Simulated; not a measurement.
# O3Cu, r2SCAN0: a self-consistent calculation at fixed positions

Program: an electronic-structure code (development build), plane waves with its own PAW datasets. The cell is a known structure type with other elements put in, then strained and with its atoms displaced. It was generated, and needn't be a real material.

## Input

Lengths are in Å, energies in eV and positions fractional. Keys for the starting density, mixing and convergence are left out.

```yaml
crystal:
  lattice:
    - [2.64766, 0.07241, -0.004058]
    - [-1.311202, 0.821923, 5.538737]
    - [-1.386539, -2.412825, -0.025971]
  atoms:
    - { symbol: O, position: [0.986469, 0.993832, 0.99427], spin: 0.0 }
    - { symbol: O, position: [0.185224, 0.352743, 0.06163], spin: 0.0 }
    - { symbol: O, position: [0.808971, 0.678736, 0.917376], spin: 0.0 }
    - { symbol: Cu, position: [0.058311, 0.524917, 0.484067], spin: 1.0 }
kpoints:
  mp_grid: { grid: [8, 3, 8], shift: [0, 0, 0] }
magnetization:
  spin_polarized: true
scf:
  occupations: { method: fermi_dirac, width: 0.0322 }
hamiltonian:
  pseudopotentials: { kind: paw }
  xc: r2scan0
basis:
  ecutwfc: 500
```

## Result

- Free energy: -8321.5549 eV per cell, -2080.3887 eV per atom (its zero depends on the PAW datasets)
- Energy extrapolated to zero smearing: -8321.5549 eV per cell
- Valence electrons: 37
- k-points at the start of the run: 98
- Spin: collinear
- Total spin moment of the cell: about 1.0 μB

Electrons near each atom are the smooth valence density's integral over a sphere (radii in Å: O 0.95, Cu 1.40). The spheres may overlap, only waves up to 11 Å⁻¹ are summed, and the values aren't ionic charges. The spin moments are the program's own, from other spheres that don't overlap.

| Atom | Electrons | Spin moment, μB |
|---|---|---|
| O 1 | 5.11 | -0.86 |
| O 2 | 5.81 | 0.49 |
| O 3 | 5.92 | 0.35 |
| Cu 4 | 21.58 | 1.13 |

Long-wave Fourier components of the smooth valence density, as its integral over the cell times exp(-iG·r), in electrons:

| h k l | d, Å | Re | Im |
|---|---|---|---|
| 0 1 0 | 5.526 | -17.3 | 3.37 |
| 0 2 0 | 2.763 | 13.4 | -3.21 |
| 1 0 -1 | 2.344 | -2.46 | 5.54 |
| 0 0 1 | 2.342 | -2.83 | -0.73 |
| 0 1 -1 | 2.296 | 14.5 | -3.07 |
| 1 -1 -1 | 2.269 | 16.3 | -3.61 |
| 1 -1 0 | 2.243 | -4.56 | 3.20 |
| 1 0 0 | 2.172 | 16.9 | -3.99 |
| 1 1 -1 | 2.062 | 6.34 | -5.63 |
| 0 1 1 | 2.039 | 8.93 | -0.28 |
| 1 -2 0 | 1.996 | 8.31 | -1.86 |
| 0 2 -1 | 1.952 | -12.1 | 5.77 |
| 1 -2 -1 | 1.918 | -13.4 | 0.81 |
| 1 1 0 | 1.854 | -11.9 | 6.06 |

This state isn't known to be the ground state.
